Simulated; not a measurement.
# P2Sr2Ag2, PBE: a self-consistent calculation at fixed positions

Program: an electronic-structure code (development build), plane waves with its own PAW datasets. The cell is strained, with displaced atoms. It was generated, and needn't be a real material.

## Input

Lengths are in Å, energies in eV and positions fractional. Keys for the starting density, mixing and convergence are left out.

```yaml
crystal:
  lattice:
    - [4.448422, 0.048626, -0.1102]
    - [-2.182099, 3.958293, 0.006398]
    - [-0.205703, -0.104971, 8.549601]
  atoms:
    - { symbol: P, position: [0.322797, 0.671593, 0.233788] }
    - { symbol: P, position: [0.649577, 0.333655, 0.748537] }
    - { symbol: Sr, position: [0.027427, 0.985738, 0.999287] }
    - { symbol: Sr, position: [0.986077, 0.980413, 0.491345] }
    - { symbol: Ag, position: [0.367161, 0.718189, 0.752886] }
    - { symbol: Ag, position: [0.615333, 0.310223, 0.242928] }
kpoints:
  mp_grid: { grid: [5, 5, 2], shift: [0.0, 0.5, 0.5] }
magnetization:
  spin_polarized: false
scf:
  occupations: { method: fermi_dirac }
  lower_state_search: "off"
hamiltonian:
  pseudopotentials: { kind: paw }
  xc: pbe
basis:
  ecutwfc: 420
```

## Result

- Free energy: -23785.1941 eV per cell, -3964.1990 eV per atom (its zero depends on the PAW datasets)
- Energy extrapolated to zero smearing: -23785.1918 eV per cell
- Valence electrons: 68
- k-points at the start of the run: 25
- Spin: not polarised

Electrons near each atom are the smooth valence density's integral over a sphere (radii in Å: P 1.39, Sr 1.40, Ag 1.40). The spheres may overlap, only waves up to 11 Å⁻¹ are summed, and the values aren't ionic charges.

| Atom | Electrons |
|---|---|
| P 1 | 4.44 |
| P 2 | 4.42 |
| Sr 3 | 8.03 |
| Sr 4 | 7.98 |
| Ag 5 | 18.14 |
| Ag 6 | 18.14 |

Long-wave Fourier components of the smooth valence density, as the integral over the cell of the density times exp(-iG·r), in electrons:

| h k l | d, Å | Re | Im |
|---|---|---|---|
| 0 0 1 | 8.540 | 1.57 | -0.39 |
| 0 0 2 | 4.270 | -24.0 | -0.75 |
| 0 1 0 | 3.981 | 0.79 | 2.11 |
| 1 0 0 | 3.915 | -12.1 | -1.94 |
| 1 -1 0 | 3.847 | -4.80 | -4.04 |
| 0 1 -1 | 3.642 | 22.2 | -2.33 |
| 1 0 -1 | 3.634 | -16.3 | -1.92 |
| 0 1 1 | 3.576 | -22.8 | 1.79 |
| 1 -1 -1 | 3.548 | 19.5 | 2.01 |
| 1 0 1 | 3.488 | 14.7 | -0.99 |
| 1 -1 1 | 3.468 | -20.7 | -4.73 |
| 1 0 -2 | 2.967 | 27.8 | -0.48 |
| 0 1 -2 | 2.947 | 18.9 | -0.75 |
| 1 -1 -2 | 2.902 | 22.9 | -0.32 |

This state isn't known to be the ground state.
